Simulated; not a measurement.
# W2Li2O8Ni, PBE: a self-consistent calculation at fixed positions

Program: an electronic-structure code (development build), plane waves with its own PAW datasets. The cell is disordered. It was generated, and needn't be a real material.

## Input

Lengths are in Å, energies in eV and positions fractional. Keys for the starting density, mixing and convergence are left out.

```yaml
crystal:
  lattice:
    - [5.186277, 1.018598, 0.18532]
    - [0.783835, 5.068214, 0.375389]
    - [0.383312, -0.970881, 5.651264]
  atoms:
    - { symbol: W, position: [0.65157, 0.69348, 0.186308] }
    - { symbol: W, position: [0.009208, 0.309161, 0.490575] }
    - { symbol: Li, position: [0.711107, 0.083988, 0.868043] }
    - { symbol: Li, position: [0.204491, 0.779849, 0.633713] }
    - { symbol: O, position: [0.373438, 0.450766, 0.342264] }
    - { symbol: O, position: [0.518422, 0.384162, 0.637963] }
    - { symbol: O, position: [0.318393, 0.13118, 0.142642] }
    - { symbol: O, position: [0.703272, 0.208662, 0.238821] }
    - { symbol: O, position: [0.49101, 0.119296, 0.441425] }
    - { symbol: O, position: [0.043106, 0.026275, 0.085314] }
    - { symbol: O, position: [0.8322, 0.935848, 0.469088] }
    - { symbol: O, position: [0.91291, 0.641086, 0.822538] }
    - { symbol: Ni, position: [0.275629, 0.503419, 0.987651] }
kpoints:
  mp_grid: { grid: [4, 4, 3], shift: [0.0, 0.0, 0.0] }
magnetization:
  spin_polarized: false
scf:
  occupations: { method: fermi_dirac }
  lower_state_search: "off"
hamiltonian:
  pseudopotentials: { kind: paw }
  xc: pbe
basis:
  ecutwfc: 420
```

## Result

- Free energy: -31531.1350 eV per cell, -2425.4719 eV per atom (its zero depends on the PAW datasets)
- Energy extrapolated to zero smearing: -31530.9894 eV per cell
- Valence electrons: 100
- k-points at the start of the run: 26
- Spin: not polarised

Electrons near each atom are the smooth valence density's integral over a sphere (radii in Å: W 1.40, Li 1.40, O 0.95, Ni 1.38). The spheres may overlap, only waves up to 11 Å⁻¹ are summed, and the values aren't ionic charges.

| Atom | Electrons |
|---|---|
| W 1 | 11.85 |
| W 2 | 11.83 |
| Li 3 | 3.05 |
| Li 4 | 2.99 |
| O 5 | 5.54 |
| O 6 | 5.48 |
| O 7 | 5.48 |
| O 8 | 5.47 |
| O 9 | 5.51 |
| O 10 | 5.40 |
| O 11 | 5.49 |
| O 12 | 5.52 |
| Ni 13 | 17.39 |

Long-wave Fourier components of the smooth valence density, as its integral over the cell times exp(-iG·r), in electrons:

| h k l | d, Å | Re | Im |
|---|---|---|---|
| 0 0 1 | 5.696 | 3.46 | -17.1 |
| 1 0 0 | 4.944 | -3.63 | -4.87 |
| 0 1 0 | 4.800 | -14.4 | -10.6 |
| 1 1 0 | 4.270 | -1.35 | 17.1 |
| 1 0 1 | 3.939 | 0.82 | -4.61 |
| 0 1 -1 | 3.898 | -5.41 | 19.1 |
| 1 0 -1 | 3.557 | -5.14 | -21.8 |
| 0 1 1 | 3.479 | -14.0 | 4.97 |
| 1 1 -1 | 3.438 | 8.89 | 4.65 |
| 1 1 1 | 3.395 | -5.44 | 9.17 |
| 1 -1 0 | 2.965 | 12.0 | 11.7 |
| 0 0 2 | 2.848 | 13.7 | -2.87 |
| 1 -1 1 | 2.785 | 10.4 | -2.35 |
| 2 1 0 | 2.598 | 8.39 | -13.4 |

This state isn't known to be the ground state.
